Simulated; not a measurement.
# Ir2B6, r2SCAN: a self-consistent calculation at fixed positions

Program: an electronic-structure code (development build), plane waves with its own PAW datasets. The cell is a known structure type with other elements put in, at an estimated volume. It was generated, and needn't be a real material.

## Input

Lengths are in Å, energies in eV and positions fractional. Keys for the starting density, mixing and convergence are left out.

```yaml
crystal:
  lattice:
    - [2.55721454, 0.0, 0.0]
    - [1.27860777, -3.64942112, 0.0]
    - [0.0, 0.0, -6.73470461]
  atoms:
    - { symbol: Ir, position: [0.2357, 0.5286, 0.636] }
    - { symbol: Ir, position: [0.7643, 0.4714, 0.136] }
    - { symbol: B, position: [0.636, 0.728, 0.419] }
    - { symbol: B, position: [0.364, 0.272, 0.919] }
    - { symbol: B, position: [0.9507, 0.0986, 0.642] }
    - { symbol: B, position: [0.0493, 0.9014, 0.142] }
    - { symbol: B, position: [0.6329, 0.7342, 0.841] }
    - { symbol: B, position: [0.3671, 0.2658, 0.341] }
kpoints:
  mp_grid: { grid: [7, 5, 3], shift: [0.5, 0.0, 0.0] }
magnetization:
  spin_polarized: false
scf:
  occupations: { method: fermi_dirac }
  lower_state_search: "off"
hamiltonian:
  pseudopotentials: { kind: paw }
  xc: r2scan
basis:
  ecutwfc: 500
```

## Result

- Free energy: -24829.3769 eV per cell, -3103.6721 eV per atom (its zero depends on the PAW datasets)
- Energy extrapolated to zero smearing: -24829.3555 eV per cell
- Valence electrons: 52
- k-points at the start of the run: 36
- Spin: not polarised

Electrons near each atom are the smooth valence density's integral over a sphere (radii in Å: Ir 1.40, B 1.15). The spheres may overlap, only waves up to 11 Å⁻¹ are summed, and the values aren't ionic charges.

| Atom | Electrons |
|---|---|
| Ir 1 | 17.64 |
| Ir 2 | 17.64 |
| B 3 | 3.31 |
| B 4 | 3.31 |
| B 5 | 3.26 |
| B 6 | 3.26 |
| B 7 | 3.35 |
| B 8 | 3.35 |

Long-wave Fourier components of the smooth valence density, as its integral over the cell times exp(-iG·r), in electrons:

| h k l | d, Å | Re | Im |
|---|---|---|---|
| 0 1 0 | 3.649 | -20.9 | 0.00 |
| 0 0 2 | 3.367 | -3.34 | -19.2 |
| 0 1 1 | 3.209 | -2.60 | -2.40 |
| 0 1 -1 | 3.209 | 2.60 | -2.40 |
| 0 1 2 | 2.475 | 1.83 | 13.8 |
| 0 1 -2 | 2.475 | 1.83 | -13.8 |
| 1 0 0 | 2.413 | 0.53 | 0.00 |
| 1 1 0 | 2.413 | 0.53 | 0.00 |
| 1 0 1 | 2.272 | 9.96 | 8.62 |
| 1 0 -1 | 2.272 | -9.96 | 8.62 |
| 1 1 1 | 2.272 | -9.96 | -8.62 |
| 1 1 -1 | 2.272 | 9.96 | -8.62 |
| 1 0 2 | 1.962 | -0.37 | -2.96 |
| 1 0 -2 | 1.962 | -0.37 | 2.96 |

This state isn't known to be the ground state.
